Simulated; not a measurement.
# Sb4Rb4Cl23Br, a composed functional: a self-consistent calculation at fixed positions

Program: an electronic-structure code (development build), plane waves with its own PAW datasets. The cell is a crystal's, with a point defect. It was generated, and needn't be a real material.

## Input

Lengths are in Å, energies in eV and positions fractional. Keys for the starting density, mixing and convergence are left out.

```yaml
crystal:
  lattice:
    - [5.808329, 9.314706, -0.105896]
    - [5.961252, -3.202096, -0.000152]
    - [-3.376025, -2.987378, -11.790513]
  atoms:
    - { symbol: Sb, position: [0.50554, 0.497364, 0.503851] }
    - { symbol: Sb, position: [0.994009, 0.003554, 0.499407] }
    - { symbol: Sb, position: [0.991126, 0.485628, 0.987315] }
    - { symbol: Sb, position: [0.499041, 0.010651, 0.997789] }
    - { symbol: Rb, position: [0.3201, 0.923859, 0.265548] }
    - { symbol: Rb, position: [0.818584, 0.428021, 0.253674] }
    - { symbol: Rb, position: [0.173943, 0.565006, 0.735297] }
    - { symbol: Rb, position: [0.679162, 0.061532, 0.749571] }
    - { symbol: Cl, position: [0.811764, 0.944821, 0.335584] }
    - { symbol: Cl, position: [0.320234, 0.423252, 0.319854] }
    - { symbol: Cl, position: [0.522462, 0.226915, 0.164548] }
    - { symbol: Cl, position: [0.009052, 0.720535, 0.14896] }
    - { symbol: Cl, position: [0.689421, 0.561867, 0.663262] }
    - { symbol: Cl, position: [0.182654, 0.041806, 0.669111] }
    - { symbol: Cl, position: [0.973762, 0.26836, 0.83631] }
    - { symbol: Br, position: [0.489524, 0.745306, 0.834606] }
    - { symbol: Cl, position: [0.913792, 0.319719, 0.544803] }
    - { symbol: Cl, position: [0.435279, 0.816296, 0.537934] }
    - { symbol: Cl, position: [0.276063, 0.997372, 0.968806] }
    - { symbol: Cl, position: [0.780706, 0.471131, 0.963981] }
    - { symbol: Cl, position: [0.570444, 0.17995, 0.451654] }
    - { symbol: Cl, position: [0.073462, 0.673505, 0.463283] }
    - { symbol: Cl, position: [0.212554, 0.507324, 0.041146] }
    - { symbol: Cl, position: [0.717413, 0.04234, 0.043249] }
    - { symbol: Cl, position: [0.906555, 0.887549, 0.602976] }
    - { symbol: Cl, position: [0.407727, 0.373667, 0.618899] }
    - { symbol: Cl, position: [0.970092, 0.780554, 0.892584] }
    - { symbol: Cl, position: [0.472032, 0.262628, 0.893596] }
    - { symbol: Cl, position: [0.594815, 0.611472, 0.380463] }
    - { symbol: Cl, position: [0.080936, 0.128678, 0.382307] }
    - { symbol: Cl, position: [0.547625, 0.724694, 0.102278] }
    - { symbol: Cl, position: [0.027831, 0.230811, 0.116525] }
kpoints:
  mp_grid: { grid: [2, 3, 2], shift: [0.0, 0.5, 0.0] }
magnetization:
  spin_polarized: false
scf:
  occupations: { method: fermi_dirac }
  lower_state_search: "off"
hamiltonian:
  pseudopotentials: { kind: paw }
  xc:
    exchange: { pbe: { weight: 1.0, kappa: 1.292, mu: 0.177 } }
    correlation: pbesol
total_charge: 1
basis:
  ecutwfc: 420
```

## Result

- Free energy: -66387.9465 eV per cell, -2074.6233 eV per atom (its zero depends on the PAW datasets)
- Energy extrapolated to zero smearing: -66387.7709 eV per cell
- Valence electrons: 263
- k-points at the start of the run: 8
- Spin: not polarised

Electrons near each atom are the smooth valence density's integral over a sphere (radii in Å: Sb 1.40, Rb 1.40, Cl 1.28, Br 1.40). The spheres may overlap, only waves up to 11 Å⁻¹ are summed, and the values aren't ionic charges.

| Atom | Electrons |
|---|---|
| Sb 1 | 13.38 |
| Sb 2 | 13.58 |
| Sb 3 | 13.47 |
| Sb 4 | 13.42 |
| Rb 5 | 7.44 |
| Rb 6 | 7.45 |
| Rb 7 | 7.44 |
| Rb 8 | 7.44 |
| Cl 9 | 6.23 |
| Cl 10 | 6.15 |
| Cl 11 | 6.23 |
| Cl 12 | 6.21 |
| Cl 13 | 6.24 |
| Cl 14 | 6.21 |
| Cl 15 | 6.30 |
| Br 16 | 6.06 |
| Cl 17 | 6.25 |
| Cl 18 | 6.27 |
| Cl 19 | 6.21 |
| Cl 20 | 6.30 |
| Cl 21 | 6.26 |
| Cl 22 | 6.23 |
| Cl 23 | 6.24 |
| Cl 24 | 6.27 |
| Cl 25 | 6.42 |
| Cl 26 | 6.24 |
| Cl 27 | 6.21 |
| Cl 28 | 6.31 |
| Cl 29 | 6.25 |
| Cl 30 | 6.27 |
| Cl 31 | 6.19 |
| Cl 32 | 6.19 |

Long-wave Fourier components of the smooth valence density, as its integral over the cell times exp(-iG·r), in electrons:

| h k l | d, Å | Re | Im |
|---|---|---|---|
| 0 0 1 | 11.831 | 0.26 | 0.12 |
| 1 0 0 | 10.347 | 0.61 | 5.40 |
| 1 0 -1 | 9.484 | -0.10 | -1.10 |
| 1 0 1 | 6.765 | 0.69 | 1.43 |
| 0 1 0 | 6.713 | -0.63 | -5.81 |
| 0 1 -1 | 6.131 | 1.18 | -2.70 |
| 1 0 -2 | 6.065 | 1.90 | 2.53 |
| 0 0 2 | 5.915 | 48.9 | 0.07 |
| 1 1 -1 | 5.787 | -52.0 | -0.39 |
| 1 1 0 | 5.697 | 3.43 | -0.58 |
| 0 1 1 | 5.584 | -2.42 | -4.43 |
| 1 -1 0 | 5.568 | -4.96 | -1.10 |
| 2 0 -1 | 5.441 | -9.89 | -2.44 |
| 1 -1 -1 | 5.216 | -53.3 | -0.83 |

This state isn't known to be the ground state.
